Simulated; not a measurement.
# YbMn2Si2, PBE: a self-consistent calculation at fixed positions

Program: an electronic-structure code (development build), plane waves with its own PAW datasets. The cell is a known structure type with other elements put in, then strained and with its atoms displaced. It was generated, and needn't be a real material.

## Input

Lengths are in Å, energies in eV and positions fractional. Keys for the starting density, mixing and convergence are left out.

```yaml
crystal:
  lattice:
    - [4.200462, -0.099996, 0.004508]
    - [-2.18683, 3.716765, -0.076376]
    - [0.007416, -0.1408, 7.006297]
  atoms:
    - { symbol: Yb, position: [0.958285, 0.971599, 0.035883] }
    - { symbol: Mn, position: [0.355769, 0.635708, 0.624015] }
    - { symbol: Mn, position: [0.636093, 0.34361, 0.394579] }
    - { symbol: Si, position: [0.379127, 0.695036, 0.281958] }
    - { symbol: Si, position: [0.725908, 0.360789, 0.726297] }
kpoints:
  mp_grid: { grid: [5, 5, 3], shift: [0.5, 0.0, 0.0] }
magnetization:
  spin_polarized: false
scf:
  occupations: { method: fermi_dirac }
  lower_state_search: "off"
hamiltonian:
  pseudopotentials: { kind: paw }
  xc: pbe
basis:
  ecutwfc: 420
```

## Result

- Free energy: -22862.8040 eV per cell, -4572.5608 eV per atom (its zero depends on the PAW datasets)
- Energy extrapolated to zero smearing: -22862.5935 eV per cell
- Valence electrons: 62
- k-points at the start of the run: 38
- Spin: not polarised

Electrons near each atom are the smooth valence density's integral over a sphere (radii in Å: Yb 1.40, Mn 1.40, Si 1.40). The spheres may overlap, only waves up to 11 Å⁻¹ are summed, and the values aren't ionic charges.

| Atom | Electrons |
|---|---|
| Yb 1 | 21.94 |
| Mn 2 | 14.37 |
| Mn 3 | 14.40 |
| Si 4 | 3.41 |
| Si 5 | 3.36 |

Long-wave Fourier components of the smooth valence density, as its integral over the cell times exp(-iG·r), in electrons:

| h k l | d, Å | Re | Im |
|---|---|---|---|
| 0 0 1 | 7.002 | -0.58 | -3.68 |
| 1 -1 0 | 3.718 | 11.2 | 2.05 |
| 0 1 0 | 3.661 | 2.16 | 2.65 |
| 1 0 0 | 3.569 | 1.37 | 4.81 |
| 0 0 2 | 3.501 | 16.0 | -7.98 |
| 1 -1 1 | 3.313 | 9.27 | -1.88 |
| 0 1 -1 | 3.300 | 35.1 | 9.80 |
| 1 -1 -1 | 3.256 | 32.0 | 5.85 |
| 1 0 -1 | 3.205 | 16.6 | 7.13 |
| 0 1 1 | 3.192 | 17.8 | -1.29 |
| 1 0 1 | 3.156 | 36.1 | 0.67 |
| 0 1 -2 | 2.583 | -2.88 | 5.71 |
| 1 -1 2 | 2.576 | 31.3 | -8.10 |
| 1 0 -2 | 2.523 | 23.5 | 11.3 |

This state isn't known to be the ground state.
